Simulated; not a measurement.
# Ba2CaOsAu6, a composed functional: a self-consistent calculation at fixed positions

Program: an electronic-structure code (development build), plane waves with its own PAW datasets. The cell is a known structure type with other elements put in, at an estimated volume. It was generated, and needn't be a real material.

## Input

Lengths are in Å, energies in eV and positions fractional. Keys for the starting density, mixing and convergence are left out.

```yaml
crystal:
  lattice:
    - [0.0, 4.741468, 4.741468]
    - [4.741468, 0.0, 4.741468]
    - [4.741468, 4.741468, 0.0]
  atoms:
    - { symbol: Ba, position: [0.25, 0.25, 0.25] }
    - { symbol: Ba, position: [0.75, 0.75, 0.75] }
    - { symbol: Ca, position: [0.5, 0.5, 0.5] }
    - { symbol: Os, position: [0.0, 0.0, 0.0] }
    - { symbol: Au, position: [0.767, 0.233, 0.233] }
    - { symbol: Au, position: [0.233, 0.767, 0.233] }
    - { symbol: Au, position: [0.233, 0.767, 0.767] }
    - { symbol: Au, position: [0.767, 0.233, 0.767] }
    - { symbol: Au, position: [0.233, 0.233, 0.767] }
    - { symbol: Au, position: [0.767, 0.767, 0.233] }
kpoints:
  mp_grid: { grid: [2, 2, 2], shift: [0, 0, 0] }
magnetization:
  spin_polarized: false
scf:
  occupations: { method: fermi_dirac, width: 0.0964 }
hamiltonian:
  pseudopotentials: { kind: paw }
  xc:
    exchange: pbe
    correlation: pbe
    exx: { coeff: 0.416, omega: 0.169 }
basis:
  ecutwfc: 420
```

## Result

The hybrid ran on the mesh above. Its free energy and density were then corrected to a 4×4×4 mesh, by adding the change that a PBE run showed between the two meshes.

- Free energy: -104035.9742 eV per cell, -10403.5974 eV per atom (its zero depends on the PAW datasets)
- Valence electrons: 160
- k-points at the start of the run: 3
- Spin: not polarised

Electrons near each atom are the smooth valence density's integral over a sphere (radii in Å: Ba 1.40, Ca 1.40, Os 1.40, Au 1.40). The spheres may overlap, only waves up to 11 Å⁻¹ are summed, and the values aren't ionic charges.

| Atom | Electrons |
|---|---|
| Ba 1 | 7.39 |
| Ba 2 | 7.39 |
| Ca 3 | 9.16 |
| Os 4 | 16.93 |
| Au 5 | 18.36 |
| Au 6 | 18.36 |
| Au 7 | 18.36 |
| Au 8 | 18.36 |
| Au 9 | 18.36 |
| Au 10 | 18.36 |

Long-wave Fourier components of the smooth valence density, as its integral over the cell times exp(-iG·r), in electrons:

| h k l | d, Å | Re | Im |
|---|---|---|---|
| 0 0 1 | 5.475 | 15.7 | 0.00 |
| 0 1 0 | 5.475 | 15.7 | 0.00 |
| 1 0 0 | 5.475 | 15.7 | 0.00 |
| 1 1 1 | 5.475 | 15.7 | 0.00 |
| 0 1 1 | 4.742 | 39.6 | 0.00 |
| 1 0 1 | 4.742 | 39.6 | 0.00 |
| 1 1 0 | 4.742 | 39.6 | 0.00 |
| 0 1 -1 | 3.353 | -0.23 | 0.00 |
| 1 0 -1 | 3.353 | -0.23 | 0.00 |
| 1 1 2 | 3.353 | -0.23 | 0.00 |
| 1 2 1 | 3.353 | -0.23 | 0.00 |
| 1 -1 0 | 3.353 | -0.23 | 0.00 |
| 2 1 1 | 3.353 | -0.23 | 0.00 |
| 0 1 2 | 2.859 | 1.03 | 0.00 |

This state isn't known to be the ground state.
